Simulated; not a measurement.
# ON2C2H6, r2SCAN: a self-consistent calculation at fixed positions

Program: an electronic-structure code (development build), plane waves with its own PAW datasets. The system is an isolated atom, molecule or cluster in a periodic box.

## Input

Lengths are in Å, energies in eV and positions fractional. Keys for the starting density, mixing and convergence are left out.

```yaml
crystal:
  lattice:
    - [9.860837, 0.0, 0.0]
    - [0.0, 12.068226, 0.0]
    - [0.0, 0.0, 9.585808]
  atoms:
    - { symbol: O, position: [0.455214604, 0.297183611, 0.432659442] }
    - { symbol: "N", position: [0.518223931, 0.365492624, 0.374144668] }
    - { symbol: C, position: [0.553199725, 0.46871292, 0.447173801] }
    - { symbol: "N", position: [0.43356435, 0.544024895, 0.446252734] }
    - { symbol: C, position: [0.475111705, 0.644335109, 0.522067538] }
    - { symbol: H, position: [0.579077448, 0.451203724, 0.553226622] }
    - { symbol: H, position: [0.636290598, 0.507507927, 0.395697312] }
    - { symbol: H, position: [0.363709402, 0.507747391, 0.511711883] }
    - { symbol: H, position: [0.393774397, 0.702816389, 0.527417224] }
    - { symbol: H, position: [0.559921817, 0.680228068, 0.46864351] }
    - { symbol: H, position: [0.506579965, 0.622706901, 0.625855332] }
kpoints:
  mp_grid: { grid: [1, 1, 1], shift: [0.0, 0.0, 0.0] }
magnetization:
  spin_polarized: false
scf:
  occupations: { method: fermi_dirac }
  lower_state_search: "off"
hamiltonian:
  pseudopotentials: { kind: paw }
  xc: r2scan
basis:
  ecutwfc: 500
```

## Result

- Free energy: -1934.1167 eV per cell, -175.8288 eV per atom (its zero depends on the PAW datasets)
- Energy extrapolated to zero smearing: -1934.1159 eV per cell
- Valence electrons: 30
- k-points at the start of the run: 1
- Spin: not polarised

Electrons near each atom are the smooth valence density's integral over a sphere (radii in Å: O 0.95, N 1.02, C 1.06, H 0.66). The spheres may overlap, only waves up to 11 Å⁻¹ are summed, and the values aren't ionic charges.

| Atom | Electrons |
|---|---|
| O 1 | 6.04 |
| N 2 | 5.79 |
| C 3 | 4.83 |
| N 4 | 5.44 |
| C 5 | 4.77 |
| H 6 | 0.92 |
| H 7 | 0.92 |
| H 8 | 0.96 |
| H 9 | 0.91 |
| H 10 | 0.91 |
| H 11 | 0.91 |

Long-wave Fourier components of the smooth valence density, as its integral over the cell times exp(-iG·r), in electrons:

| h k l | d, Å | Re | Im |
|---|---|---|---|
| 0 1 0 | 12.068 | -20.0 | -3.47 |
| 1 0 0 | 9.861 | -26.8 | -2.21 |
| 0 0 1 | 9.586 | -25.5 | -7.81 |
| 1 1 0 | 7.636 | 18.1 | 4.21 |
| 1 -1 0 | 7.636 | 17.2 | -2.74 |
| 0 1 1 | 7.506 | 11.7 | 7.17 |
| 0 1 -1 | 7.506 | 22.3 | -3.03 |
| 1 0 1 | 6.873 | 22.7 | 9.31 |
| 1 0 -1 | 6.873 | 22.9 | -4.80 |
| 0 2 0 | 6.034 | 2.17 | 1.25 |
| 1 1 1 | 5.973 | -10.5 | -7.26 |
| 1 1 -1 | 5.973 | -20.2 | 1.23 |
| 1 -1 1 | 5.973 | -19.8 | -3.53 |
| 1 -1 -1 | 5.973 | -9.53 | 6.07 |

This state isn't known to be the ground state.
